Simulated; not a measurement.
# H4S4Li4, r2SCAN: a self-consistent calculation at fixed positions

Program: an electronic-structure code (development build), plane waves with its own PAW datasets. The cell is strained, with displaced atoms. It was generated, and needn't be a real material.

## Input

Lengths are in Å, energies in eV and positions fractional. Keys for the starting density, mixing and convergence are left out.

```yaml
crystal:
  lattice:
    - [6.231191, 0.00919, -0.00387]
    - [0.005885, 4.063746, 0.02488]
    - [-0.00493, 0.049494, 7.930454]
  atoms:
    - { symbol: H, position: [0.987491, 0.982487, 0.432976] }
    - { symbol: H, position: [0.003315, 0.023392, 0.933763] }
    - { symbol: H, position: [0.504405, 0.102213, 0.98929] }
    - { symbol: H, position: [0.496499, 0.856579, 0.505109] }
    - { symbol: S, position: [0.507082, 0.477304, 0.998601] }
    - { symbol: S, position: [0.507129, 0.552348, 0.483978] }
    - { symbol: S, position: [0.005874, 0.004957, 0.276127] }
    - { symbol: S, position: [0.993715, 0.009974, 0.76042] }
    - { symbol: Li, position: [0.250628, 0.512734, 0.743067] }
    - { symbol: Li, position: [0.735795, 0.491083, 0.249228] }
    - { symbol: Li, position: [0.76021, 0.514917, 0.753313] }
    - { symbol: Li, position: [0.237871, 0.484637, 0.246152] }
kpoints:
  mp_grid: { grid: [3, 5, 3], shift: [0.0, 0.5, 0.5] }
magnetization:
  spin_polarized: false
scf:
  occupations: { method: fermi_dirac }
  lower_state_search: "off"
hamiltonian:
  pseudopotentials: { kind: paw }
  xc: r2scan
basis:
  ecutwfc: 500
```

## Result

- Free energy: -4517.2615 eV per cell, -376.4385 eV per atom (its zero depends on the PAW datasets)
- Energy extrapolated to zero smearing: -4517.2615 eV per cell
- Valence electrons: 40
- k-points at the start of the run: 23
- Spin: not polarised

Electrons near each atom are the smooth valence density's integral over a sphere (radii in Å: H 0.66, S 1.32, Li 1.40). The spheres may overlap, only waves up to 11 Å⁻¹ are summed, and the values aren't ionic charges.

| Atom | Electrons |
|---|---|
| H 1 | 0.85 |
| H 2 | 0.72 |
| H 3 | 0.60 |
| H 4 | 0.85 |
| S 5 | 5.37 |
| S 6 | 5.64 |
| S 7 | 5.62 |
| S 8 | 5.50 |
| Li 9 | 2.58 |
| Li 10 | 2.74 |
| Li 11 | 2.68 |
| Li 12 | 2.68 |

Long-wave Fourier components of the smooth valence density, as its integral over the cell times exp(-iG·r), in electrons:

| h k l | d, Å | Re | Im |
|---|---|---|---|
| 0 0 1 | 7.930 | -0.53 | -0.39 |
| 1 0 0 | 6.231 | 0.12 | 0.53 |
| 1 0 -1 | 4.903 | -0.12 | -0.40 |
| 1 0 1 | 4.896 | -0.73 | 0.67 |
| 0 1 0 | 4.064 | -5.95 | 0.51 |
| 0 0 2 | 3.965 | -6.11 | 3.61 |
| 0 1 1 | 3.635 | -0.71 | -2.44 |
| 0 1 -1 | 3.598 | -0.08 | -3.17 |
| 1 1 0 | 3.408 | 13.0 | -1.30 |
| 1 -1 0 | 3.399 | 13.2 | 0.80 |
| 1 0 -2 | 3.347 | -12.6 | -1.51 |
| 1 0 2 | 3.343 | -13.3 | 2.07 |
| 1 1 1 | 3.142 | -0.39 | 1.75 |
| 1 -1 -1 | 3.137 | -0.11 | -1.77 |

This state isn't known to be the ground state.
